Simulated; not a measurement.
# NCH4, r2SCAN: a self-consistent calculation at fixed positions

Program: an electronic-structure code (development build), plane waves with its own PAW datasets. The system is an isolated atom, molecule or cluster in a periodic box.

## Input

Lengths are in Å, energies in eV and positions fractional. Keys for the starting density, mixing and convergence are left out.

```yaml
crystal:
  lattice:
    - [10.989363, 0.0, 0.0]
    - [0.0, 10.842438, 0.0]
    - [0.0, 0.0, 10.569276]
  atoms:
    - { symbol: "N", position: [0.54216449, 0.507636828, 0.583275592], spin: 0.0 }
    - { symbol: C, position: [0.453754558, 0.567954017, 0.494222184], spin: 1.0 }
    - { symbol: H, position: [0.53893935, 0.411360119, 0.545267589], spin: 0.0 }
    - { symbol: H, position: [0.628796608, 0.539978625, 0.551765224], spin: 0.0 }
    - { symbol: H, position: [0.429179382, 0.520559952, 0.416724408], spin: 0.0 }
    - { symbol: H, position: [0.371203392, 0.588639881, 0.552645721], spin: 0.0 }
kpoints:
  mp_grid: { grid: [1, 1, 1], shift: [0.0, 0.0, 0.0] }
magnetization:
  spin_polarized: true
scf:
  occupations: { method: fermi_dirac }
hamiltonian:
  pseudopotentials: { kind: paw }
  xc: r2scan
basis:
  ecutwfc: 500
```

## Result

- Free energy: -698.3874 eV per cell, -116.3979 eV per atom (its zero depends on the PAW datasets)
- Energy extrapolated to zero smearing: -698.3874 eV per cell
- Valence electrons: 13
- k-points at the start of the run: 1
- Spin: collinear
- Total spin moment of the cell: about 1.0 μB

Electrons near each atom are the smooth valence density's integral over a sphere (radii in Å: N 1.02, C 1.06, H 0.66). The spheres may overlap, only waves up to 11 Å⁻¹ are summed, and the values aren't ionic charges. The spin moments are the program's own, from other spheres that don't overlap.

| Atom | Electrons | Spin moment, μB |
|---|---|---|
| N 1 | 5.26 | 0.00 |
| C 2 | 4.30 | 0.15 |
| H 3 | 0.81 | 0.01 |
| H 4 | 0.88 | 0.02 |
| H 5 | 1.00 | 0.00 |
| H 6 | 0.85 | 0.00 |

Long-wave Fourier components of the smooth valence density, as its integral over the cell times exp(-iG·r), in electrons:

| h k l | d, Å | Re | Im |
|---|---|---|---|
| 1 0 0 | 10.989 | -11.5 | -0.03 |
| 0 1 0 | 10.842 | -11.9 | 2.26 |
| 0 0 1 | 10.569 | -11.5 | 2.80 |
| 1 1 0 | 7.718 | 11.3 | -2.04 |
| 1 -1 0 | 7.718 | 9.80 | 1.77 |
| 1 0 1 | 7.618 | 9.27 | -2.33 |
| 1 0 -1 | 7.618 | 11.1 | 2.67 |
| 0 1 1 | 7.568 | 10.4 | -4.73 |
| 0 1 -1 | 7.568 | 10.5 | 0.55 |
| 1 1 1 | 6.233 | -9.07 | 4.14 |
| 1 1 -1 | 6.233 | -10.9 | -0.63 |
| 1 -1 1 | 6.233 | -7.70 | 0.58 |
| 1 -1 -1 | 6.233 | -9.45 | -4.12 |
| 2 0 0 | 5.495 | 8.02 | -0.10 |

This state isn't known to be the ground state.
